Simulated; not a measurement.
# S4Sn4, Hartree-Fock: a self-consistent calculation at fixed positions

Program: an electronic-structure code (development build), plane waves with its own PAW datasets. The cell is a known structure type with other elements put in, then strained and with its atoms displaced. It was generated, and needn't be a real material.

## Input

Lengths are in Å, energies in eV and positions fractional. Keys for the starting density, mixing and convergence are left out.

```yaml
crystal:
  lattice:
    - [11.288235, 0.045239, -0.035558]
    - [0.016598, 4.162383, 0.010618]
    - [-0.013887, 0.011302, 4.433724]
  atoms:
    - { symbol: S, position: [0.357852, 0.207718, 0.987295] }
    - { symbol: S, position: [0.148208, 0.763184, 0.489788] }
    - { symbol: S, position: [0.869561, 0.300983, 0.447903] }
    - { symbol: S, position: [0.644784, 0.734883, 0.973922] }
    - { symbol: Sn, position: [0.11929, 0.281117, 0.078] }
    - { symbol: Sn, position: [0.405627, 0.768899, 0.580718] }
    - { symbol: Sn, position: [0.621591, 0.25609, 0.374235] }
    - { symbol: Sn, position: [0.869229, 0.721984, 0.912754] }
kpoints:
  mp_grid: { grid: [1, 3, 3], shift: [0, 0, 0] }
magnetization:
  spin_polarized: false
scf:
  occupations: { method: methfessel_paxton, width: 0.0147 }
hamiltonian:
  pseudopotentials: { kind: paw }
  xc: hf
basis:
  ecutwfc: 420
```

## Result

The hybrid ran on the mesh above. Its free energy and density were then corrected to a 2×4×4 mesh, by adding the change that a PBE run showed between the two meshes.

- Free energy: -27412.3553 eV per cell, -3426.5444 eV per atom (its zero depends on the PAW datasets)
- Valence electrons: 80
- k-points at the start of the run: 5
- Spin: not polarised

Electrons near each atom are the smooth valence density's integral over a sphere (radii in Å: S 1.32, Sn 1.40). The spheres may overlap, only waves up to 11 Å⁻¹ are summed, and the values aren't ionic charges.

| Atom | Electrons |
|---|---|
| S 1 | 5.34 |
| S 2 | 5.29 |
| S 3 | 5.32 |
| S 4 | 5.41 |
| Sn 5 | 11.86 |
| Sn 6 | 11.86 |
| Sn 7 | 11.89 |
| Sn 8 | 11.93 |

Long-wave Fourier components of the smooth valence density, as its integral over the cell times exp(-iG·r), in electrons:

| h k l | d, Å | Re | Im |
|---|---|---|---|
| 1 0 0 | 11.288 | -1.54 | 2.03 |
| 2 0 0 | 5.644 | 1.05 | -0.57 |
| 0 0 1 | 4.434 | 1.72 | -2.39 |
| 0 1 0 | 4.162 | -3.12 | 0.34 |
| 1 0 -1 | 4.136 | 13.8 | 1.00 |
| 1 0 1 | 4.118 | 16.0 | 0.30 |
| 1 1 0 | 3.915 | -5.74 | -4.65 |
| 1 -1 0 | 3.895 | -2.63 | -1.41 |
| 3 0 0 | 3.763 | -4.84 | -2.67 |
| 2 0 -1 | 3.497 | 14.6 | -1.77 |
| 2 0 1 | 3.476 | -21.5 | -0.36 |
| 2 1 0 | 3.363 | -21.7 | 2.15 |
| 2 -1 0 | 3.337 | 22.2 | 0.53 |
| 0 1 1 | 3.042 | -20.4 | -0.73 |

This state isn't known to be the ground state.
